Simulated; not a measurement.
# Sb2Cu2Sm, a composed functional: a self-consistent calculation at fixed positions

Program: an electronic-structure code (development build), plane waves with its own PAW datasets. The cell is a known structure type with other elements put in, at an estimated volume. It was generated, and needn't be a real material.

## Input

Lengths are in Å, energies in eV and positions fractional. Keys for the starting density, mixing and convergence are left out.

```yaml
crystal:
  lattice:
    - [2.167336, 3.753936, 0.0]
    - [-2.167336, 3.753936, 0.0]
    - [0.0, 0.0, 6.961519]
  atoms:
    - { symbol: Sb, position: [0.3333, 0.3334, 0.2645] }
    - { symbol: Sb, position: [0.6667, 0.6666, 0.7355] }
    - { symbol: Cu, position: [0.3333, 0.3334, 0.637] }
    - { symbol: Cu, position: [0.6667, 0.6666, 0.363] }
    - { symbol: Sm, position: [0.0, 0.0, 0.0] }
kpoints:
  mp_grid: { grid: [5, 5, 3], shift: [0.0, 0.0, 0.0] }
magnetization:
  spin_polarized: false
scf:
  occupations: { method: fermi_dirac }
  lower_state_search: "off"
hamiltonian:
  pseudopotentials: { kind: paw }
  xc: { exchange: slater, correlation: pbe }
basis:
  ecutwfc: 420
```

## Result

- Free energy: -33578.4642 eV per cell, -6715.6928 eV per atom (its zero depends on the PAW datasets)
- Energy extrapolated to zero smearing: -33578.0605 eV per cell
- Valence electrons: 84
- k-points at the start of the run: 24
- Spin: not polarised

Electrons near each atom are the smooth valence density's integral over a sphere (radii in Å: Sb 1.40, Cu 1.40, Sm 1.40). The spheres may overlap, only waves up to 11 Å⁻¹ are summed, and the values aren't ionic charges.

| Atom | Electrons |
|---|---|
| Sb 1 | 13.30 |
| Sb 2 | 13.30 |
| Cu 3 | 18.55 |
| Cu 4 | 18.55 |
| Sm 5 | 13.68 |

Long-wave Fourier components of the smooth valence density, as its integral over the cell times exp(-iG·r), in electrons:

| h k l | d, Å | Re | Im |
|---|---|---|---|
| 0 0 1 | 6.962 | -11.9 | 0.00 |
| 0 1 0 | 3.754 | -15.9 | 0.00 |
| 1 1 0 | 3.754 | -15.9 | 0.00 |
| 1 0 0 | 3.754 | -15.9 | 0.00 |
| 0 0 2 | 3.481 | -14.3 | 0.00 |
| 0 1 1 | 3.304 | 23.4 | 0.00 |
| 0 1 -1 | 3.304 | 16.6 | 0.00 |
| 1 0 1 | 3.304 | 23.4 | 0.00 |
| 1 0 -1 | 3.304 | 16.6 | 0.00 |
| 1 1 1 | 3.304 | 16.6 | 0.00 |
| 1 1 -1 | 3.304 | 23.4 | 0.00 |
| 0 1 2 | 2.552 | -3.69 | 0.00 |
| 0 1 -2 | 2.552 | 37.3 | 0.00 |
| 1 0 2 | 2.552 | -3.70 | 0.00 |

This state isn't known to be the ground state.
